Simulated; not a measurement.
# Mn2I4, a composed functional +U: a self-consistent calculation at fixed positions

Program: an electronic-structure code (development build), plane waves with its own PAW datasets. The cell is a known structure type with other elements put in, at an estimated volume. It was generated, and needn't be a real material.

## Input

Lengths are in Å, energies in eV and positions fractional. Keys for the starting density, mixing and convergence are left out.

```yaml
crystal:
  lattice:
    - [2.265885, 3.546214, 0.0]
    - [2.265885, -3.546214, 0.0]
    - [0.0, 0.0, -13.348504]
  atoms:
    - { symbol: Mn, position: [0.6586, 0.3414, 0.0039] }
    - { symbol: Mn, position: [0.3414, 0.6586, 0.5039] }
    - { symbol: I, position: [0.9106, 0.0894, 0.1368] }
    - { symbol: I, position: [0.0894, 0.9106, 0.6368] }
    - { symbol: I, position: [0.4069, 0.5931, 0.8711] }
    - { symbol: I, position: [0.5931, 0.4069, 0.3711] }
kpoints:
  mp_grid: { grid: [5, 5, 2], shift: [0.5, 0.5, 0.5] }
magnetization:
  spin_polarized: false
scf:
  occupations: { method: fermi_dirac }
  lower_state_search: "off"
hamiltonian:
  pseudopotentials: { kind: paw }
  xc: { exchange: { rpw86: 0.38, pbe: 0.62 }, correlation: pbesol }
  hubbard:
    projectors: all-electron-ortho-atomic
    sites: [{ species: Mn, l: d, u_eff: 6.8 }]
basis:
  ecutwfc: 420
```

## Result

- Free energy: -37986.5337 eV per cell, -6331.0890 eV per atom (its zero depends on the PAW datasets)
- Energy extrapolated to zero smearing: -37986.3756 eV per cell
- Valence electrons: 98
- k-points at the start of the run: 9
- Spin: not polarised

Electrons near each atom are the smooth valence density's integral over a sphere (radii in Å: Mn 1.40, I 1.40). The spheres may overlap, only waves up to 11 Å⁻¹ are summed, and the values aren't ionic charges.

| Atom | Electrons |
|---|---|
| Mn 1 | 14.11 |
| Mn 2 | 14.11 |
| I 3 | 15.07 |
| I 4 | 15.07 |
| I 5 | 15.07 |
| I 6 | 15.07 |

Eigenvalues of the Hubbard occupation matrices (for one spin):

- Mn 1 3d: 0.02 0.09 0.86 0.96 0.99
- Mn 2 3d: 0.02 0.09 0.86 0.96 0.99

Long-wave Fourier components of the smooth valence density, as its integral over the cell times exp(-iG·r), in electrons:

| h k l | d, Å | Re | Im |
|---|---|---|---|
| 0 0 2 | 6.674 | 21.4 | -1.04 |
| 0 1 0 | 3.819 | -12.4 | 0.00 |
| 1 0 0 | 3.819 | -12.4 | 0.00 |
| 0 1 1 | 3.671 | -19.4 | -18.6 |
| 0 1 -1 | 3.671 | 19.4 | -18.6 |
| 1 0 1 | 3.671 | 19.4 | 18.6 |
| 1 0 -1 | 3.671 | -19.4 | 18.6 |
| 1 -1 0 | 3.546 | 9.62 | 0.00 |
| 1 -1 1 | 3.427 | -0.08 | 7.13 |
| 1 -1 -1 | 3.427 | 0.08 | 7.13 |
| 0 0 4 | 3.337 | -21.0 | 2.12 |
| 0 1 2 | 3.315 | -13.8 | -36.0 |
| 0 1 -2 | 3.315 | -13.8 | 36.0 |
| 1 0 2 | 3.315 | -13.8 | -36.0 |

A later search on this cell and these settings reached a lower state, so the state above isn't the ground state.
